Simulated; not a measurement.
# Se2Rb4, PBE: a self-consistent calculation at fixed positions

Program: an electronic-structure code (development build), plane waves with its own PAW datasets. The cell is strained, with displaced atoms. It was generated, and needn't be a real material.

## Input

Lengths are in Å, energies in eV and positions fractional. Keys for the starting density, mixing and convergence are left out.

```yaml
crystal:
  lattice:
    - [-3.937185, 0.023788, 3.759985]
    - [3.97041, 0.119746, 3.793209]
    - [0.095958, 7.673449, 0.143534]
  atoms:
    - { symbol: Se, position: [0.003489, 0.993229, 0.99354] }
    - { symbol: Se, position: [0.504617, 0.508739, 0.512257] }
    - { symbol: Rb, position: [0.998435, 0.502274, 0.252173] }
    - { symbol: Rb, position: [0.482959, 0.997535, 0.749447] }
    - { symbol: Rb, position: [0.985989, 0.508687, 0.745015] }
    - { symbol: Rb, position: [0.49354, 0.991387, 0.25595] }
kpoints:
  mp_grid: { grid: [4, 4, 3], shift: [0.5, 0.5, 0.5] }
magnetization:
  spin_polarized: false
scf:
  occupations: { method: fermi_dirac }
  lower_state_search: "off"
hamiltonian:
  pseudopotentials: { kind: paw }
  xc: pbe
basis:
  ecutwfc: 420
```

## Result

- Free energy: -24013.5247 eV per cell, -4002.2541 eV per atom (its zero depends on the PAW datasets)
- Energy extrapolated to zero smearing: -24013.5247 eV per cell
- Valence electrons: 68
- k-points at the start of the run: 24
- Spin: not polarised

Electrons near each atom are the smooth valence density's integral over a sphere (radii in Å: Se 1.40, Rb 1.40). The spheres may overlap, only waves up to 11 Å⁻¹ are summed, and the values aren't ionic charges.

| Atom | Electrons |
|---|---|
| Se 1 | 15.04 |
| Se 2 | 15.06 |
| Rb 3 | 7.48 |
| Rb 4 | 7.50 |
| Rb 5 | 7.50 |
| Rb 6 | 7.48 |

Long-wave Fourier components of the smooth valence density, as the integral over the cell of the density times exp(-iG·r), in electrons:

| h k l | d, Å | Re | Im |
|---|---|---|---|
| 0 0 1 | 7.668 | -0.62 | 1.82 |
| 0 1 0 | 5.481 | 0.00 | 2.35 |
| 1 0 0 | 5.438 | 0.01 | -0.23 |
| 0 1 1 | 4.555 | 27.2 | -0.67 |
| 1 0 1 | 4.457 | 27.0 | -1.20 |
| 1 0 -1 | 4.415 | 27.1 | -0.21 |
| 0 1 -1 | 4.369 | 27.0 | 0.28 |
| 1 -1 0 | 3.953 | 3.54 | -1.83 |
| 0 0 2 | 3.834 | 3.46 | -0.73 |
| 1 1 0 | 3.775 | 3.71 | -2.09 |
| 1 -1 -1 | 3.549 | -0.69 | -2.56 |
| 1 -1 1 | 3.479 | 1.53 | 0.40 |
| 1 1 1 | 3.438 | 0.87 | 2.67 |
| 1 1 -1 | 3.337 | 0.09 | -0.14 |

This state isn't known to be the ground state.
